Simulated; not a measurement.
# MnGa6Gd2, PBE: a self-consistent calculation at fixed positions

Program: an electronic-structure code (development build), plane waves with its own PAW datasets. The cell is strained, with displaced atoms. It was generated, and needn't be a real material.

## Input

Lengths are in Å, energies in eV and positions fractional. Keys for the starting density, mixing and convergence are left out.

```yaml
crystal:
  lattice:
    - [0.129161, 4.555893, 4.392968]
    - [4.484107, 0.0751, 4.447028]
    - [4.433437, 4.559284, 0.12577]
  atoms:
    - { symbol: Mn, position: [0.45822, 0.506184, 0.519494] }
    - { symbol: Ga, position: [0.809151, 0.204306, 0.268654] }
    - { symbol: Ga, position: [0.232251, 0.731371, 0.202261] }
    - { symbol: Ga, position: [0.224639, 0.792662, 0.774368] }
    - { symbol: Ga, position: [0.779007, 0.207393, 0.817219] }
    - { symbol: Ga, position: [0.249291, 0.168523, 0.803835] }
    - { symbol: Ga, position: [0.788759, 0.751487, 0.245826] }
    - { symbol: Gd, position: [0.30319, 0.262633, 0.182536] }
    - { symbol: Gd, position: [0.755401, 0.725439, 0.756031] }
kpoints:
  mp_grid: { grid: [4, 4, 4], shift: [0.0, 0.5, 0.5] }
magnetization:
  spin_polarized: false
scf:
  occupations: { method: fermi_dirac, width: 0.0426 }
  lower_state_search: "off"
hamiltonian:
  pseudopotentials: { kind: paw }
  xc: pbe
basis:
  ecutwfc: 420
```

## Result

- Free energy: -45249.5872 eV per cell, -5027.7319 eV per atom (its zero depends on the PAW datasets)
- Energy extrapolated to zero smearing: -45249.4557 eV per cell
- Valence electrons: 129
- k-points at the start of the run: 32
- Spin: not polarised

Electrons near each atom are the smooth valence density's integral over a sphere (radii in Å: Mn 1.40, Ga 1.40, Gd 1.40). The spheres may overlap, only waves up to 11 Å⁻¹ are summed, and the values aren't ionic charges.

| Atom | Electrons |
|---|---|
| Mn 1 | 14.53 |
| Ga 2 | 11.99 |
| Ga 3 | 12.24 |
| Ga 4 | 12.24 |
| Ga 5 | 12.08 |
| Ga 6 | 12.20 |
| Ga 7 | 12.05 |
| Gd 8 | 15.98 |
| Gd 9 | 15.86 |

Long-wave Fourier components of the smooth valence density, as its integral over the cell times exp(-iG·r), in electrons:

| h k l | d, Å | Re | Im |
|---|---|---|---|
| 1 1 1 | 5.234 | 2.59 | -0.63 |
| 0 1 0 | 5.119 | -3.09 | 2.21 |
| 0 0 1 | 5.036 | 5.87 | 1.71 |
| 1 0 0 | 5.032 | -5.05 | -3.71 |
| 1 0 1 | 4.519 | 7.47 | -7.58 |
| 0 1 1 | 4.391 | 7.51 | -0.93 |
| 1 1 0 | 4.354 | 9.18 | 5.32 |
| 1 1 2 | 3.176 | 19.6 | 7.86 |
| 2 1 1 | 3.160 | 15.4 | -3.56 |
| 1 2 1 | 3.157 | 15.4 | 7.63 |
| 1 -1 0 | 3.123 | 15.0 | -2.34 |
| 0 1 -1 | 3.111 | 16.7 | -10.6 |
| 1 0 -1 | 3.030 | 10.8 | -3.99 |
| 2 1 2 | 2.744 | -23.6 | -1.33 |

This state isn't known to be the ground state.
